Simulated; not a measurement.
# F11Hf2VNa, PBE: a self-consistent calculation at fixed positions

Program: an electronic-structure code (development build), plane waves with its own PAW datasets. The cell matches entry 1532199 of the Crystallography Open Database, at 1.046 times its volume per atom.

## Input

Lengths are in Å, energies in eV and positions fractional. Keys for the starting density, mixing and convergence are left out.

```yaml
crystal:
  lattice:
    - [4.621039, 3.430379, 0.0]
    - [4.621039, -3.430379, 0.0]
    - [3.454609, 0.0, -7.051731]
  atoms:
    - { symbol: F, position: [0.26589, 0.26589, 0.89111] }
    - { symbol: F, position: [0.73411, 0.73411, 0.10889] }
    - { symbol: Hf, position: [0.50282, 0.50282, 0.7662] }
    - { symbol: Hf, position: [0.49718, 0.49718, 0.2338] }
    - { symbol: V, position: [0.0, 0.0, 0.5] }
    - { symbol: F, position: [0.5, 0.5, 0.5] }
    - { symbol: F, position: [0.22143, 0.80249, 0.69197] }
    - { symbol: F, position: [0.19751, 0.77857, 0.30803] }
    - { symbol: F, position: [0.77857, 0.19751, 0.30803] }
    - { symbol: F, position: [0.80249, 0.22143, 0.69197] }
    - { symbol: F, position: [0.33117, 0.66883, 0.0] }
    - { symbol: F, position: [0.66883, 0.33117, 0.0] }
    - { symbol: Na, position: [0.0, 0.0, 0.0] }
    - { symbol: F, position: [0.25288, 0.25288, 0.35132] }
    - { symbol: F, position: [0.74712, 0.74712, 0.64868] }
kpoints:
  mp_grid: { grid: [4, 4, 3], shift: [0.0, 0.0, 0.5] }
magnetization:
  spin_polarized: false
scf:
  occupations: { method: fermi_dirac }
  lower_state_search: "off"
hamiltonian:
  pseudopotentials: { kind: paw }
  xc: pbe
basis:
  ecutwfc: 420
```

## Result

- Free energy: -44752.3991 eV per cell, -2983.4933 eV per atom (its zero depends on the PAW datasets)
- Energy extrapolated to zero smearing: -44752.1984 eV per cell
- Valence electrons: 151
- k-points at the start of the run: 17
- Spin: not polarised

Electrons near each atom are the smooth valence density's integral over a sphere (radii in Å: F 0.96, Hf 1.40, V 1.40, Na 1.40). The spheres may overlap, only waves up to 11 Å⁻¹ are summed, and the values aren't ionic charges.

| Atom | Electrons |
|---|---|
| F 1 | 6.74 |
| F 2 | 6.74 |
| Hf 3 | 24.27 |
| Hf 4 | 24.27 |
| V 5 | 12.03 |
| F 6 | 6.77 |
| F 7 | 6.74 |
| F 8 | 6.74 |
| F 9 | 6.74 |
| F 10 | 6.74 |
| F 11 | 6.76 |
| F 12 | 6.76 |
| Na 13 | 8.36 |
| F 14 | 6.74 |
| F 15 | 6.74 |

Long-wave Fourier components of the smooth valence density, as its integral over the cell times exp(-iG·r), in electrons:

| h k l | d, Å | Re | Im |
|---|---|---|---|
| 0 0 1 | 7.052 | 1.00 | 0.00 |
| 0 1 0 | 5.288 | -33.2 | 0.00 |
| 1 0 0 | 5.288 | -33.2 | 0.00 |
| 0 1 1 | 4.948 | -12.8 | 0.00 |
| 1 0 1 | 4.948 | -12.8 | 0.00 |
| 1 1 1 | 4.559 | 0.60 | 0.00 |
| 1 1 0 | 4.150 | 76.3 | 0.00 |
| 0 1 -1 | 3.755 | -6.69 | 0.00 |
| 1 0 -1 | 3.755 | -6.69 | 0.00 |
| 1 1 2 | 3.572 | -24.3 | 0.00 |
| 0 0 2 | 3.526 | -21.8 | 0.00 |
| 1 -1 0 | 3.430 | 55.9 | 0.00 |
| 0 1 2 | 3.407 | 58.4 | 0.00 |
| 1 0 2 | 3.407 | 58.4 | 0.00 |

This state isn't known to be the ground state.
